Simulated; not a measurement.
# Li6N6Th3, r2SCAN: a self-consistent calculation at fixed positions

Program: an electronic-structure code (development build), plane waves with its own PAW datasets. The cell is a crystal's, with a point defect. It was generated, and needn't be a real material.

## Input

Lengths are in Å, energies in eV and positions fractional. Keys for the starting density, mixing and convergence are left out.

```yaml
crystal:
  lattice:
    - [3.156618, 5.433282, 0.029695]
    - [-3.225104, 5.472822, 0.09566]
    - [-0.057191, 0.062747, 5.476227]
  atoms:
    - { symbol: Li, position: [0.338083, 0.670544, 0.273826] }
    - { symbol: "N", position: [0.97725, 0.351528, 0.270927] }
    - { symbol: "N", position: [0.672465, 0.995842, 0.265727] }
    - { symbol: "N", position: [0.65204, 0.333796, 0.741657] }
    - { symbol: "N", position: [0.001069, 0.662786, 0.714996] }
    - { symbol: "N", position: [0.315084, 0.018961, 0.71189] }
    - { symbol: Th, position: [0.993457, 0.013492, 0.983806] }
    - { symbol: Th, position: [0.322664, 0.344816, 0.006988] }
    - { symbol: Th, position: [0.673659, 0.652483, 0.994404] }
    - { symbol: Li, position: [0.350454, 0.688764, 0.638741] }
    - { symbol: Li, position: [0.980446, 0.337189, 0.644831] }
    - { symbol: Li, position: [0.664752, 0.974493, 0.628681] }
    - { symbol: Li, position: [0.640746, 0.315927, 0.358746] }
    - { symbol: "N", position: [0.024988, 0.647056, 0.350952] }
    - { symbol: Li, position: [0.315037, 0.02964, 0.355898] }
kpoints:
  mp_grid: { grid: [4, 3, 4], shift: [0.5, 0.0, 0.0] }
magnetization:
  spin_polarized: false
scf:
  occupations: { method: fermi_dirac, width: 0.0468 }
  lower_state_search: "off"
hamiltonian:
  pseudopotentials: { kind: paw }
  xc: r2scan
basis:
  ecutwfc: 500
```

## Result

- Free energy: -43274.9252 eV per cell, -2884.9950 eV per atom (its zero depends on the PAW datasets)
- Energy extrapolated to zero smearing: -43274.8941 eV per cell
- Valence electrons: 84
- k-points at the start of the run: 24
- Spin: not polarised

Electrons near each atom are the smooth valence density's integral over a sphere (radii in Å: Li 1.40, N 1.02, Th 1.40). The spheres may overlap, only waves up to 11 Å⁻¹ are summed, and the values aren't ionic charges.

| Atom | Electrons |
|---|---|
| Li 1 | 3.58 |
| N 2 | 4.74 |
| N 3 | 4.72 |
| N 4 | 4.83 |
| N 5 | 4.67 |
| N 6 | 4.79 |
| Th 7 | 8.65 |
| Th 8 | 8.67 |
| Th 9 | 8.69 |
| Li 10 | 3.28 |
| Li 11 | 3.51 |
| Li 12 | 3.42 |
| Li 13 | 3.42 |
| N 14 | 4.43 |
| Li 15 | 3.52 |

Long-wave Fourier components of the smooth valence density, as its integral over the cell times exp(-iG·r), in electrons:

| h k l | d, Å | Re | Im |
|---|---|---|---|
| 0 1 0 | 5.536 | -1.59 | -1.39 |
| 1 0 0 | 5.478 | 3.43 | 1.68 |
| 0 0 1 | 5.474 | 10.3 | 0.82 |
| 1 1 0 | 5.452 | -2.96 | 1.22 |
| 0 1 1 | 3.951 | -1.52 | -0.70 |
| 1 1 1 | 3.908 | 4.64 | 2.07 |
| 1 0 -1 | 3.884 | -2.04 | 2.64 |
| 1 0 1 | 3.860 | 0.59 | -0.92 |
| 0 1 -1 | 3.837 | -0.38 | -2.21 |
| 1 1 -1 | 3.820 | -0.68 | -4.21 |
| 1 -1 0 | 3.190 | -3.72 | -2.94 |
| 1 2 0 | 3.175 | -3.02 | -3.31 |
| 2 1 0 | 3.142 | -4.64 | 2.07 |
| 1 2 1 | 2.783 | 22.1 | 0.65 |

This state isn't known to be the ground state.
